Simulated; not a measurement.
# Na4Sb4O12, r2SCAN: a self-consistent calculation at fixed positions

Program: an electronic-structure code (development build), plane waves with its own PAW datasets. The cell is a slab in vacuum. It was generated, and needn't be a real material.

## Input

Lengths are in Å, energies in eV and positions fractional. Keys for the starting density, mixing and convergence are left out.

```yaml
crystal:
  lattice:
    - [6.281405, 0.0, 0.0]
    - [-2.364756, -9.011708, 0.0]
    - [0.0, 0.0, 14.487299]
  atoms:
    - { symbol: Na, position: [0.231283, 0.300176, 0.120823] }
    - { symbol: Na, position: [0.424829, 0.840566, 0.29114] }
    - { symbol: Na, position: [0.091612, 0.948329, 0.151298] }
    - { symbol: Na, position: [0.282967, 0.483713, 0.318199] }
    - { symbol: Sb, position: [0.544111, 0.684755, 0.052509] }
    - { symbol: Sb, position: [0.745989, 0.228248, 0.223402] }
    - { symbol: Sb, position: [0.577382, 0.02992, 0.047024] }
    - { symbol: Sb, position: [0.782709, 0.568375, 0.215655] }
    - { symbol: O, position: [0.773669, 0.891107, 0.055464] }
    - { symbol: O, position: [0.962453, 0.417101, 0.224612] }
    - { symbol: O, position: [0.804576, 0.593044, 0.076272] }
    - { symbol: O, position: [0.010788, 0.134345, 0.246474] }
    - { symbol: O, position: [0.813936, 0.211643, 0.081603] }
    - { symbol: O, position: [0.002417, 0.742729, 0.248954] }
    - { symbol: O, position: [0.34566, 0.828895, 0.045094] }
    - { symbol: O, position: [0.539204, 0.359677, 0.213317] }
    - { symbol: O, position: [0.325318, 0.116566, 0.022534] }
    - { symbol: O, position: [0.525678, 0.656741, 0.193753] }
    - { symbol: O, position: [0.310218, 0.502973, 0.017405] }
    - { symbol: O, position: [0.512167, 0.041809, 0.189371] }
kpoints:
  mp_grid: { grid: [3, 2, 1], shift: [0.0, 0.0, 0.0] }
magnetization:
  spin_polarized: false
scf:
  occupations: { method: gaussian, width: 0.1848 }
  lower_state_search: "off"
hamiltonian:
  pseudopotentials: { kind: paw }
  xc: r2scan
basis:
  ecutwfc: 500
```

## Result

- Free energy: -38765.0641 eV per cell, -1938.2532 eV per atom (its zero depends on the PAW datasets)
- Energy extrapolated to zero smearing: -38765.0394 eV per cell
- Valence electrons: 168
- k-points at the start of the run: 4
- Spin: not polarised

Electrons near each atom are the smooth valence density's integral over a sphere (radii in Å: Na 1.40, Sb 1.40, O 0.95). The spheres may overlap, only waves up to 11 Å⁻¹ are summed, and the values aren't ionic charges.

| Atom | Electrons |
|---|---|
| Na 1 | 8.31 |
| Na 2 | 8.20 |
| Na 3 | 8.30 |
| Na 4 | 8.15 |
| Sb 5 | 13.34 |
| Sb 6 | 13.52 |
| Sb 7 | 13.47 |
| Sb 8 | 13.59 |
| O 9 | 5.67 |
| O 10 | 5.77 |
| O 11 | 5.65 |
| O 12 | 5.51 |
| O 13 | 5.67 |
| O 14 | 5.62 |
| O 15 | 5.64 |
| O 16 | 5.66 |
| O 17 | 5.54 |
| O 18 | 5.73 |
| O 19 | 5.49 |
| O 20 | 5.70 |

Long-wave Fourier components of the smooth valence density, as its integral over the cell times exp(-iG·r), in electrons:

| h k l | d, Å | Re | Im |
|---|---|---|---|
| 0 0 1 | 14.487 | 79.7 | -113 |
| 0 1 0 | 9.012 | -1.35 | 2.83 |
| 0 1 1 | 7.652 | 8.22 | 12.9 |
| 0 1 -1 | 7.652 | 15.0 | -3.69 |
| 0 0 2 | 7.244 | -22.1 | -63.3 |
| 1 0 0 | 6.076 | -24.2 | 14.6 |
| 1 -1 0 | 5.761 | -7.65 | 10.9 |
| 0 1 2 | 5.646 | 15.2 | 3.79 |
| 0 1 -2 | 5.646 | 21.3 | 20.4 |
| 1 0 1 | 5.603 | -6.72 | 14.5 |
| 1 0 -1 | 5.603 | -36.3 | 4.42 |
| 1 -1 1 | 5.353 | 1.84 | 14.2 |
| 1 -1 -1 | 5.353 | 1.67 | -0.80 |
| 0 0 3 | 4.829 | 2.86 | 2.09 |

This state isn't known to be the ground state.
